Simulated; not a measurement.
# S4SiAlRb, PBE: a self-consistent calculation at fixed positions

Program: an electronic-structure code (development build), plane waves with its own PAW datasets. The cell is a crystal's, with a point defect. It was generated, and needn't be a real material.

## Input

Lengths are in Å, energies in eV and positions fractional. Keys for the starting density, mixing and convergence are left out.

```yaml
crystal:
  lattice:
    - [-0.038324, 5.65195, -0.008613]
    - [5.575801, -0.038324, 0.013282]
    - [2.756397, 2.814816, -5.194798]
  atoms:
    - { symbol: S, position: [0.370362, 0.456549, 0.72057] }
    - { symbol: S, position: [0.588979, 0.133814, 0.309991] }
    - { symbol: S, position: [0.928572, 0.923869, 0.662034] }
    - { symbol: S, position: [0.093399, 0.561703, 0.30896] }
    - { symbol: Si, position: [0.784822, 0.251049, 0.498672] }
    - { symbol: Al, position: [0.529419, 0.503067, 0.978685] }
    - { symbol: Rb, position: [0.02469, 0.025667, 0.023847] }
kpoints:
  mp_grid: { grid: [4, 4, 4], shift: [0.0, 0.5, 0.5] }
magnetization:
  spin_polarized: false
scf:
  occupations: { method: fermi_dirac, width: 0.1497 }
  lower_state_search: "off"
hamiltonian:
  pseudopotentials: { kind: paw }
  xc: pbe
total_charge: 1
basis:
  ecutwfc: 420
```

## Result

- Free energy: -8055.2684 eV per cell, -1150.7526 eV per atom (its zero depends on the PAW datasets)
- Energy extrapolated to zero smearing: -8055.1193 eV per cell
- Valence electrons: 39
- k-points at the start of the run: 32
- Spin: not polarised

Electrons near each atom are the smooth valence density's integral over a sphere (radii in Å: S 1.32, Si 1.40, Al 1.40, Rb 1.40). The spheres may overlap, only waves up to 11 Å⁻¹ are summed, and the values aren't ionic charges.

| Atom | Electrons |
|---|---|
| S 1 | 5.17 |
| S 2 | 5.29 |
| S 3 | 5.32 |
| S 4 | 5.48 |
| Si 5 | 3.89 |
| Al 6 | 1.83 |
| Rb 7 | 7.70 |

Long-wave Fourier components of the smooth valence density, as its integral over the cell times exp(-iG·r), in electrons:

| h k l | d, Å | Re | Im |
|---|---|---|---|
| 0 0 1 | 5.197 | -0.98 | -0.99 |
| 1 0 1 | 4.971 | 4.24 | -4.16 |
| 1 0 0 | 4.959 | 6.49 | 0.14 |
| 0 1 0 | 4.923 | 3.45 | -4.13 |
| 0 1 1 | 4.904 | 1.74 | 0.17 |
| 1 -1 0 | 3.996 | 4.63 | 1.84 |
| 1 1 1 | 3.942 | 4.32 | -0.59 |
| 1 -1 1 | 3.176 | 4.50 | 9.15 |
| 1 -1 -1 | 3.160 | 7.70 | -10.0 |
| 1 1 0 | 3.143 | 6.63 | 8.26 |
| 1 1 2 | 3.139 | 4.06 | -13.2 |
| 1 0 2 | 2.958 | 4.63 | -1.25 |
| 1 0 -1 | 2.950 | 1.79 | -1.18 |
| 0 1 -1 | 2.949 | 4.45 | 0.49 |

This state isn't known to be the ground state.
